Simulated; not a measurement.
# SrYCo2O5, PBE: a self-consistent calculation at fixed positions

Program: an electronic-structure code (development build), plane waves with its own PAW datasets. The cell is a known structure type with other elements put in, then strained and with its atoms displaced. It was generated, and needn't be a real material.

## Input

Lengths are in Å, energies in eV and positions fractional. Keys for the starting density, mixing and convergence are left out.

```yaml
crystal:
  lattice:
    - [3.935495, 0.017761, 0.001701]
    - [0.017761, 3.921248, -0.004519]
    - [0.003279, -0.008711, 7.503761]
  atoms:
    - { symbol: Sr, position: [0.980305, 0.984574, 0.996822] }
    - { symbol: "Y", position: [0.000487, 0.055492, 0.513779] }
    - { symbol: Co, position: [0.474102, 0.52109, 0.266295] }
    - { symbol: Co, position: [0.531457, 0.489501, 0.750971] }
    - { symbol: O, position: [0.479547, 0.500421, 0.023451] }
    - { symbol: O, position: [0.979238, 0.475671, 0.317282] }
    - { symbol: O, position: [0.441229, 0.02276, 0.30229] }
    - { symbol: O, position: [0.996874, 0.480413, 0.667905] }
    - { symbol: O, position: [0.485833, 0.94942, 0.70148] }
kpoints:
  mp_grid: { grid: [5, 5, 3], shift: [0.0, 0.5, 0.0] }
magnetization:
  spin_polarized: false
scf:
  occupations: { method: fermi_dirac }
  lower_state_search: "off"
hamiltonian:
  pseudopotentials: { kind: paw }
  xc: pbe
basis:
  ecutwfc: 420
```

## Result

- Free energy: -20486.6333 eV per cell, -2276.2926 eV per atom (its zero depends on the PAW datasets)
- Energy extrapolated to zero smearing: -20486.5162 eV per cell
- Valence electrons: 85
- k-points at the start of the run: 38
- Spin: not polarised

Electrons near each atom are the smooth valence density's integral over a sphere (radii in Å: Sr 1.40, Y 1.40, Co 1.39, O 0.95). The spheres may overlap, only waves up to 11 Å⁻¹ are summed, and the values aren't ionic charges.

| Atom | Electrons |
|---|---|
| Sr 1 | 7.95 |
| Y 2 | 9.09 |
| Co 3 | 17.21 |
| Co 4 | 17.00 |
| O 5 | 5.63 |
| O 6 | 5.65 |
| O 7 | 5.63 |
| O 8 | 5.70 |
| O 9 | 5.65 |

Long-wave Fourier components of the smooth valence density, as its integral over the cell times exp(-iG·r), in electrons:

| h k l | d, Å | Re | Im |
|---|---|---|---|
| 0 0 1 | 7.504 | -5.58 | 0.00 |
| 1 0 0 | 3.935 | -19.4 | -0.98 |
| 0 1 0 | 3.921 | -20.7 | -1.36 |
| 0 0 2 | 3.752 | -24.2 | 0.22 |
| 1 0 1 | 3.486 | -11.5 | 1.50 |
| 1 0 -1 | 3.484 | -0.17 | -0.11 |
| 0 1 -1 | 3.479 | -3.07 | 1.67 |
| 0 1 1 | 3.472 | -2.00 | 3.95 |
| 1 1 0 | 2.790 | 20.4 | -5.98 |
| 1 -1 0 | 2.765 | 19.5 | 2.04 |
| 1 0 2 | 2.717 | 29.9 | -1.83 |
| 1 0 -2 | 2.714 | 28.8 | 3.05 |
| 0 1 -2 | 2.714 | 25.5 | -0.65 |
| 0 1 2 | 2.708 | 26.5 | -2.96 |

This state isn't known to be the ground state.
